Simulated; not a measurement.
# Mg2Al2F10, a composed functional: a self-consistent calculation at fixed positions

Program: an electronic-structure code (development build), plane waves with its own PAW datasets. The cell is strained, with displaced atoms. It was generated, and needn't be a real material.

## Input

Lengths are in Å, energies in eV and positions fractional. Keys for the starting density, mixing and convergence are left out.

```yaml
crystal:
  lattice:
    - [-0.005698, -0.006862, 7.169131]
    - [3.652278, -3.08882, 1.792325]
    - [3.647987, 3.080295, 1.786396]
  atoms:
    - { symbol: Mg, position: [0.007935, 0.993475, 0.02615] }
    - { symbol: Mg, position: [0.498409, 0.975501, 0.019141] }
    - { symbol: Al, position: [0.253418, 0.485748, 0.5059] }
    - { symbol: Al, position: [0.754599, 0.49268, 0.510162] }
    - { symbol: F, position: [0.135929, 0.74878, 0.736404] }
    - { symbol: F, position: [0.641178, 0.748087, 0.727046] }
    - { symbol: F, position: [0.379283, 0.252673, 0.246857] }
    - { symbol: F, position: [0.872058, 0.260961, 0.248526] }
    - { symbol: F, position: [0.986534, 0.513339, 0.523296] }
    - { symbol: F, position: [0.484226, 0.511074, 0.502551] }
    - { symbol: F, position: [0.246203, 0.796761, 0.235264] }
    - { symbol: F, position: [0.741491, 0.822575, 0.197105] }
    - { symbol: F, position: [0.238679, 0.217756, 0.784816] }
    - { symbol: F, position: [0.761271, 0.199764, 0.793691] }
kpoints:
  mp_grid: { grid: [3, 4, 4], shift: [0.5, 0.0, 0.5] }
magnetization:
  spin_polarized: false
scf:
  occupations: { method: fermi_dirac }
  lower_state_search: "off"
hamiltonian:
  pseudopotentials: { kind: paw }
  xc:
    exchange: { pbe: { weight: 1.0, kappa: 0.776, mu: 0.2701 } }
    correlation: lyp
basis:
  ecutwfc: 420
```

## Result

- Free energy: -13110.8837 eV per cell, -936.4917 eV per atom (its zero depends on the PAW datasets)
- Energy extrapolated to zero smearing: -13110.8837 eV per cell
- Valence electrons: 96
- k-points at the start of the run: 24
- Spin: not polarised

Electrons near each atom are the smooth valence density's integral over a sphere (radii in Å: Mg 1.40, Al 1.40, F 0.96). The spheres may overlap, only waves up to 11 Å⁻¹ are summed, and the values aren't ionic charges.

| Atom | Electrons |
|---|---|
| Mg 1 | 9.63 |
| Mg 2 | 9.56 |
| Al 3 | 5.39 |
| Al 4 | 4.65 |
| F 5 | 6.80 |
| F 6 | 6.82 |
| F 7 | 6.81 |
| F 8 | 6.81 |
| F 9 | 6.85 |
| F 10 | 6.84 |
| F 11 | 6.80 |
| F 12 | 6.76 |
| F 13 | 6.82 |
| F 14 | 6.78 |

Long-wave Fourier components of the smooth valence density, as its integral over the cell times exp(-iG·r), in electrons:

| h k l | d, Å | Re | Im |
|---|---|---|---|
| 1 0 0 | 6.440 | 0.75 | -0.25 |
| 0 1 0 | 4.716 | 8.32 | 1.95 |
| 0 0 1 | 4.710 | 5.51 | -1.20 |
| 1 1 0 | 4.457 | 0.25 | -0.43 |
| 1 0 1 | 4.447 | 0.00 | 3.10 |
| 1 1 1 | 4.025 | -0.19 | -2.31 |
| 0 1 1 | 3.652 | 28.0 | -5.50 |
| 1 -1 0 | 3.374 | -0.26 | 2.29 |
| 1 0 -1 | 3.374 | 0.54 | -0.75 |
| 2 0 0 | 3.220 | 0.02 | 0.85 |
| 2 1 1 | 3.216 | 1.96 | -0.02 |
| 2 1 0 | 3.102 | 20.0 | -2.69 |
| 2 0 1 | 3.097 | 20.3 | -4.53 |
| 0 1 -1 | 3.085 | 29.3 | 2.47 |

This state isn't known to be the ground state.
